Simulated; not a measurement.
# PdCd, PBE: a self-consistent calculation at fixed positions

Program: an electronic-structure code (development build), plane waves with its own PAW datasets. The cell is a known structure type with other elements put in, then strained and with its atoms displaced. It was generated, and needn't be a real material.

## Input

Lengths are in Å, energies in eV and positions fractional. Keys for the starting density, mixing and convergence are left out.

```yaml
crystal:
  lattice:
    - [3.419137, -0.005733, -0.042356]
    - [-0.005733, 3.447793, 0.0686]
    - [-0.042356, 0.0686, 3.332354]
  atoms:
    - { symbol: Pd, position: [0.999141, 0.012486, 0.950419] }
    - { symbol: Cd, position: [0.568495, 0.552084, 0.521724] }
kpoints:
  mp_grid: { grid: [5, 5, 5], shift: [0.5, 0.0, 0.5] }
magnetization:
  spin_polarized: false
scf:
  occupations: { method: fermi_dirac }
  lower_state_search: "off"
hamiltonian:
  pseudopotentials: { kind: paw }
  xc: pbe
basis:
  ecutwfc: 420
```

## Result

- Free energy: -15227.7503 eV per cell, -7613.8752 eV per atom (its zero depends on the PAW datasets)
- Energy extrapolated to zero smearing: -15227.7285 eV per cell
- Valence electrons: 38
- k-points at the start of the run: 63
- Spin: not polarised

Electrons near each atom are the smooth valence density's integral over a sphere (radii in Å: Pd 1.40, Cd 1.40). The spheres may overlap, only waves up to 11 Å⁻¹ are summed, and the values aren't ionic charges.

| Atom | Electrons |
|---|---|
| Pd 1 | 17.16 |
| Cd 2 | 18.75 |

Long-wave Fourier components of the smooth valence density, as its integral over the cell times exp(-iG·r), in electrons:

| h k l | d, Å | Re | Im |
|---|---|---|---|
| 0 1 0 | 3.446 | -1.00 | 3.71 |
| 1 0 0 | 3.418 | -0.43 | 6.18 |
| 0 0 1 | 3.330 | -2.24 | 5.84 |
| 0 1 1 | 2.444 | 19.6 | -2.89 |
| 1 -1 0 | 2.430 | 20.8 | -0.37 |
| 1 1 0 | 2.424 | 17.7 | -8.48 |
| 1 0 -1 | 2.416 | 19.9 | -6.13 |
| 1 0 1 | 2.356 | 18.0 | -3.05 |
| 0 1 -1 | 2.347 | 19.3 | -5.58 |
| 1 -1 -1 | 2.007 | -2.01 | -2.00 |
| 1 1 1 | 1.970 | 1.36 | 8.80 |
| 1 1 -1 | 1.950 | -0.67 | 2.53 |
| 1 -1 1 | 1.921 | -2.10 | 4.78 |
| 0 2 0 | 1.723 | 11.7 | -5.48 |

This state isn't known to be the ground state.
